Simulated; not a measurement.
# Sb2, r2SCAN: a self-consistent calculation at fixed positions

Program: an electronic-structure code (development build), plane waves with its own PAW datasets. The system is an isolated atom, molecule or cluster in a periodic box.

## Input

Lengths are in Å, energies in eV and positions fractional. Keys for the starting density, mixing and convergence are left out.

```yaml
crystal:
  lattice:
    - [8.882315, 0.0, 0.0]
    - [0.0, 12.48301, 0.0]
    - [0.0, 0.0, 12.705457]
  atoms:
    - { symbol: Sb, position: [0.107253, 0.531063, 0.812531] }
    - { symbol: Sb, position: [0.140032, 0.611589, 0.980656] }
kpoints:
  mp_grid: { grid: [1, 1, 1], shift: [0.0, 0.0, 0.0] }
magnetization:
  spin_polarized: false
scf:
  occupations: { method: fermi_dirac }
  lower_state_search: "off"
hamiltonian:
  pseudopotentials: { kind: paw }
  xc: r2scan
basis:
  ecutwfc: 500
```

## Result

- Free energy: -12995.8296 eV per cell, -6497.9148 eV per atom (its zero depends on the PAW datasets)
- Energy extrapolated to zero smearing: -12995.8296 eV per cell
- Valence electrons: 30
- k-points at the start of the run: 1
- Spin: not polarised

Electrons near each atom are the smooth valence density's integral over a sphere (radii in Å: Sb 1.40). The spheres may overlap, only waves up to 11 Å⁻¹ are summed, and the values aren't ionic charges.

| Atom | Electrons |
|---|---|
| Sb 1 | 13.13 |
| Sb 2 | 13.13 |

Long-wave Fourier components of the smooth valence density, as its integral over the cell times exp(-iG·r), in electrons:

| h k l | d, Å | Re | Im |
|---|---|---|---|
| 0 0 1 | 12.706 | 19.9 | 15.1 |
| 0 1 0 | 12.483 | -25.2 | 12.1 |
| 0 1 1 | 8.904 | -19.4 | -3.97 |
| 0 1 -1 | 8.904 | -12.2 | 23.9 |
| 1 0 0 | 8.882 | 19.7 | -19.4 |
| 1 0 1 | 7.280 | 21.5 | -2.75 |
| 1 0 -1 | 7.280 | 3.52 | -24.2 |
| 1 1 0 | 7.237 | -8.53 | 23.7 |
| 1 -1 0 | 7.237 | -25.1 | 8.57 |
| 0 0 2 | 6.353 | 3.45 | 12.4 |
| 1 1 1 | 6.288 | -13.8 | 8.97 |
| 1 1 -1 | 6.288 | 7.66 | 24.4 |
| 1 -1 1 | 6.288 | -22.9 | -7.61 |
| 1 -1 -1 | 6.288 | -11.3 | 16.8 |

This state isn't known to be the ground state.
